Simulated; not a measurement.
# Hf2, LDA: a self-consistent calculation at fixed positions

Program: an electronic-structure code (development build), plane waves with its own PAW datasets. The system is an isolated atom, molecule or cluster in a periodic box.

## Input

Lengths are in Å, energies in eV and positions fractional. Keys for the starting density, mixing and convergence are left out.

```yaml
crystal:
  lattice:
    - [9.336287, 0.0, 0.0]
    - [0.0, 14.896417, 0.0]
    - [0.0, 0.0, 12.592573]
  atoms:
    - { symbol: Hf, position: [0.906955, 0.445286, 0.534231] }
    - { symbol: Hf, position: [0.936841, 0.178204, 0.626428] }
kpoints:
  mp_grid: { grid: [1, 1, 1], shift: [0.0, 0.0, 0.0] }
magnetization:
  spin_polarized: false
scf:
  occupations: { method: fermi_dirac }
  lower_state_search: "off"
hamiltonian:
  pseudopotentials: { kind: paw }
  xc: lda
basis:
  ecutwfc: 420
```

## Result

- Free energy: -30939.3186 eV per cell, -15469.6593 eV per atom (its zero depends on the PAW datasets)
- Energy extrapolated to zero smearing: -30938.9403 eV per cell
- Valence electrons: 52
- k-points at the start of the run: 1
- Spin: not polarised

Electrons near each atom are the smooth valence density's integral over a sphere (radii in Å: Hf 1.40). The spheres may overlap, only waves up to 11 Å⁻¹ are summed, and the values aren't ionic charges.

| Atom | Electrons |
|---|---|
| Hf 1 | 23.65 |
| Hf 2 | 23.65 |

Long-wave Fourier components of the smooth valence density, as its integral over the cell times exp(-iG·r), in electrons:

| h k l | d, Å | Re | Im |
|---|---|---|---|
| 0 1 0 | 14.896 | -12.9 | -31.5 |
| 0 0 1 | 12.593 | -42.3 | 23.4 |
| 0 1 1 | 9.617 | 32.8 | 26.4 |
| 0 1 -1 | 9.617 | -2.47 | 21.1 |
| 1 0 0 | 9.336 | 43.2 | 23.1 |
| 1 1 0 | 7.911 | 3.64 | -35.3 |
| 1 -1 0 | 7.911 | -22.2 | 18.4 |
| 1 0 1 | 7.500 | -44.4 | 0.62 |
| 1 0 -1 | 7.500 | -25.5 | -39.4 |
| 0 2 0 | 7.448 | 3.52 | -3.45 |
| 1 1 1 | 6.699 | 16.5 | 38.8 |
| 1 1 -1 | 6.699 | -13.7 | 19.7 |
| 1 -1 1 | 6.699 | 5.89 | -15.0 |
| 1 -1 -1 | 6.699 | 36.9 | -7.00 |

This state isn't known to be the ground state.
